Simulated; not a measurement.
# HgSnCu2S4, r2SCAN: a self-consistent calculation at fixed positions

Program: an electronic-structure code (development build), plane waves with its own PAW datasets. The cell matches entry 2312276 of the Crystallography Open Database, at 1.014 times its volume per atom.

## Input

Lengths are in Å, energies in eV and positions fractional. Keys for the starting density, mixing and convergence are left out.

```yaml
crystal:
  lattice:
    - [-2.80291214, 2.80291214, 5.45532561]
    - [2.80291214, -2.80291214, 5.45532561]
    - [2.80291214, 2.80291214, -5.45532561]
  atoms:
    - { symbol: Hg, position: [0.0, 0.0, 0.0] }
    - { symbol: Sn, position: [0.5, 0.5, 0.0] }
    - { symbol: Cu, position: [0.25, 0.75, 0.5] }
    - { symbol: Cu, position: [0.75, 0.25, 0.5] }
    - { symbol: S, position: [0.60342, 0.60342, 0.4804] }
    - { symbol: S, position: [0.39658, 0.87698, 0.0] }
    - { symbol: S, position: [0.12302, 0.12302, 0.5196] }
    - { symbol: S, position: [0.87698, 0.39658, 0.0] }
kpoints:
  mp_grid: { grid: [4, 4, 5], shift: [0.0, 0.0, 0.0] }
magnetization:
  spin_polarized: true
scf:
  occupations: { method: fermi_dirac }
hamiltonian:
  pseudopotentials: { kind: paw }
  xc: r2scan
total_charge: -1
basis:
  ecutwfc: 500
```

## Result

- Free energy: -36745.6340 eV per cell, -4593.2043 eV per atom (its zero depends on the PAW datasets)
- Energy extrapolated to zero smearing: -36745.6003 eV per cell
- Valence electrons: 97
- k-points at the start of the run: 27
- Spin: collinear, with every site's spin moment under 0.01 μB

Electrons near each atom are the smooth valence density's integral over a sphere (radii in Å: Hg 1.40, Sn 1.40, Cu 1.40, S 1.32). The spheres may overlap, only waves up to 11 Å⁻¹ are summed, and the values aren't ionic charges.

| Atom | Electrons |
|---|---|
| Hg 1 | 18.68 |
| Sn 2 | 12.44 |
| Cu 3 | 18.71 |
| Cu 4 | 18.71 |
| S 5 | 5.51 |
| S 6 | 5.51 |
| S 7 | 5.51 |
| S 8 | 5.51 |

Long-wave Fourier components of the smooth valence density, as its integral over the cell times exp(-iG·r), in electrons:

| h k l | d, Å | Re | Im |
|---|---|---|---|
| 1 1 -1 | 5.455 | -9.01 | 0.00 |
| 1 0 0 | 4.986 | 4.82 | 0.00 |
| 0 1 0 | 4.986 | 4.82 | 0.00 |
| 0 1 -1 | 4.986 | 4.82 | 0.00 |
| 1 0 -1 | 4.986 | 4.82 | 0.00 |
| 0 0 1 | 3.964 | -7.39 | 0.00 |
| 1 -1 0 | 3.964 | -7.39 | 0.00 |
| 1 1 0 | 3.207 | 51.8 | -11.6 |
| 0 2 -1 | 3.207 | 51.8 | 11.6 |
| 1 1 -2 | 3.207 | 51.8 | -11.6 |
| 2 0 -1 | 3.207 | 51.8 | 11.6 |
| 1 2 -2 | 3.051 | 5.07 | 0.00 |
| 1 2 -1 | 3.051 | 5.07 | 0.00 |
| 2 1 -1 | 3.051 | 5.07 | 0.00 |

This state isn't known to be the ground state.
